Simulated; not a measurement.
# Y4F12, a composed functional: a self-consistent calculation at fixed positions

Program: an electronic-structure code (development build), plane waves with its own PAW datasets. The cell is disordered. It was generated, and needn't be a real material.

## Input

Lengths are in Å, energies in eV and positions fractional. Keys for the starting density, mixing and convergence are left out.

```yaml
crystal:
  lattice:
    - [6.094671, -0.140361, 0.21125]
    - [0.516869, 5.624108, 0.814545]
    - [-0.869408, -1.938543, 5.349591]
  atoms:
    - { symbol: "Y", position: [0.007405, 0.219423, 0.285829] }
    - { symbol: "Y", position: [0.146857, 0.499192, 0.870004] }
    - { symbol: "Y", position: [0.602546, 0.147171, 0.843676] }
    - { symbol: "Y", position: [0.601115, 0.681275, 0.219132] }
    - { symbol: F, position: [0.439426, 0.501439, 0.600941] }
    - { symbol: F, position: [0.339585, 0.029903, 0.093952] }
    - { symbol: F, position: [0.058944, 0.871278, 0.488154] }
    - { symbol: F, position: [0.962936, 0.846485, 0.734756] }
    - { symbol: F, position: [0.549071, 0.715194, 0.796033] }
    - { symbol: F, position: [0.011623, 0.649931, 0.265403] }
    - { symbol: F, position: [0.808596, 0.98672, 0.499025] }
    - { symbol: F, position: [0.496359, 0.159125, 0.415002] }
    - { symbol: F, position: [0.371292, 0.388923, 0.3231] }
    - { symbol: F, position: [0.893663, 0.610357, 0.536689] }
    - { symbol: F, position: [0.340468, 0.784022, 0.53471] }
    - { symbol: F, position: [0.9808, 0.11482, 0.710629] }
kpoints:
  mp_grid: { grid: [3, 3, 3], shift: [0.5, 0.5, 0.0] }
magnetization:
  spin_polarized: false
scf:
  occupations: { method: gaussian, width: 0.0696 }
  lower_state_search: "off"
hamiltonian:
  pseudopotentials: { kind: paw }
  xc: { exchange: { b88: 0.69, rpbe: 0.31 }, correlation: pbe }
basis:
  ecutwfc: 420
```

## Result

- Free energy: -25135.5260 eV per cell, -1570.9704 eV per atom (its zero depends on the PAW datasets)
- Energy extrapolated to zero smearing: -25135.5124 eV per cell
- Valence electrons: 128
- k-points at the start of the run: 14
- Spin: not polarised

Electrons near each atom are the smooth valence density's integral over a sphere (radii in Å: Y 1.40, F 0.96). The spheres may overlap, only waves up to 11 Å⁻¹ are summed, and the values aren't ionic charges.

| Atom | Electrons |
|---|---|
| Y 1 | 8.76 |
| Y 2 | 8.77 |
| Y 3 | 8.74 |
| Y 4 | 8.74 |
| F 5 | 6.81 |
| F 6 | 6.71 |
| F 7 | 6.89 |
| F 8 | 6.92 |
| F 9 | 6.75 |
| F 10 | 6.78 |
| F 11 | 6.88 |
| F 12 | 6.75 |
| F 13 | 6.79 |
| F 14 | 6.82 |
| F 15 | 6.71 |
| F 16 | 6.89 |

Long-wave Fourier components of the smooth valence density, as its integral over the cell times exp(-iG·r), in electrons:

| h k l | d, Å | Re | Im |
|---|---|---|---|
| 1 0 0 | 6.054 | 2.44 | -3.70 |
| 0 0 1 | 5.597 | -24.8 | 2.63 |
| 0 1 0 | 5.568 | 3.87 | 10.2 |
| 0 1 -1 | 4.432 | 3.64 | -13.0 |
| 1 0 -1 | 4.327 | -2.03 | -5.53 |
| 1 1 0 | 4.206 | 2.68 | 13.1 |
| 1 -1 0 | 3.999 | 8.49 | 2.48 |
| 1 0 1 | 3.923 | -12.8 | -0.11 |
| 1 1 -1 | 3.796 | -6.80 | -24.2 |
| 0 1 1 | 3.594 | -8.95 | -3.24 |
| 1 -1 1 | 3.391 | -18.0 | 3.97 |
| 1 -1 -1 | 3.132 | 0.39 | 3.32 |
| 1 1 1 | 3.050 | -18.2 | 1.38 |
| 2 0 0 | 3.027 | 32.5 | 8.90 |

This state isn't known to be the ground state.
